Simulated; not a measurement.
# Ce2Se4Cs2, a composed functional: a self-consistent calculation at fixed positions

Program: an electronic-structure code (development build), plane waves with its own PAW datasets. The cell is a known structure type with other elements put in, at an estimated volume. It was generated, and needn't be a real material.

## Input

Lengths are in Å, energies in eV and positions fractional. Keys for the starting density, mixing and convergence are left out.

```yaml
crystal:
  lattice:
    - [0.0, 7.622462, 0.0]
    - [4.400834, 0.0, 0.0]
    - [0.0, -2.540821, 7.889185]
  atoms:
    - { symbol: Ce, position: [0.0, 0.5, 0.5], spin: 1.0 }
    - { symbol: Ce, position: [0.5, 0.0, 0.5], spin: 1.0 }
    - { symbol: Se, position: [0.2334, 0.0, 0.7002] }
    - { symbol: Se, position: [0.7334, 0.5, 0.7002] }
    - { symbol: Se, position: [0.2666, 0.5, 0.2998] }
    - { symbol: Se, position: [0.7666, 0.0, 0.2998] }
    - { symbol: Cs, position: [0.0, 0.0, 0.0] }
    - { symbol: Cs, position: [0.5, 0.5, 0.0] }
kpoints:
  mp_grid: { grid: [3, 4, 3], shift: [0.0, 0.0, 0.5] }
magnetization:
  spin_polarized: true
scf:
  occupations: { method: fermi_dirac }
hamiltonian:
  pseudopotentials: { kind: paw }
  xc: { exchange: { rpbe: 0.31, rpw86: 0.69 }, correlation: pbe }
basis:
  ecutwfc: 420
```

## Result

- Free energy: -46649.9284 eV per cell, -5831.2410 eV per atom (its zero depends on the PAW datasets)
- Energy extrapolated to zero smearing: -46649.7964 eV per cell
- Valence electrons: 106
- k-points at the start of the run: 15
- Spin: collinear
- Total spin moment of the cell: about 2.0 μB

Electrons near each atom are the smooth valence density's integral over a sphere (radii in Å: Ce 1.40, Se 1.40, Cs 1.40). The spheres may overlap, only waves up to 11 Å⁻¹ are summed, and the values aren't ionic charges. The spin moments are the program's own, from other spheres that don't overlap.

| Atom | Electrons | Spin moment, μB |
|---|---|---|
| Ce 1 | 9.27 | 0.97 |
| Ce 2 | 9.27 | 0.97 |
| Se 3 | 15.12 | -0.02 |
| Se 4 | 15.12 | -0.02 |
| Se 5 | 15.12 | -0.02 |
| Se 6 | 15.12 | -0.02 |
| Cs 7 | 6.74 | 0.00 |
| Cs 8 | 6.74 | 0.00 |

Long-wave Fourier components of the smooth valence density, as the integral over the cell of the density times exp(-iG·r), in electrons:

| h k l | d, Å | Re | Im |
|---|---|---|---|
| 0 0 1 | 7.889 | -24.0 | 0.00 |
| 0 0 2 | 3.945 | -19.0 | 0.00 |
| 1 1 0 | 3.763 | 1.47 | 0.00 |
| 1 -1 0 | 3.763 | 1.47 | 0.00 |
| 2 0 -1 | 3.763 | 1.47 | 0.00 |
| 1 1 -1 | 3.628 | -27.7 | 0.00 |
| 1 -1 -1 | 3.628 | -27.7 | 0.00 |
| 2 0 0 | 3.628 | -27.7 | 0.00 |
| 1 1 1 | 3.204 | 58.9 | 0.00 |
| 1 -1 1 | 3.204 | 58.9 | 0.00 |
| 2 0 -2 | 3.204 | 58.9 | 0.00 |
| 1 1 -2 | 2.969 | 18.4 | 0.00 |
| 1 -1 -2 | 2.969 | 18.4 | 0.00 |
| 2 0 1 | 2.969 | 18.4 | 0.00 |

This state isn't known to be the ground state. An open f shell has many self-consistent states, and a run often ends in a higher one.
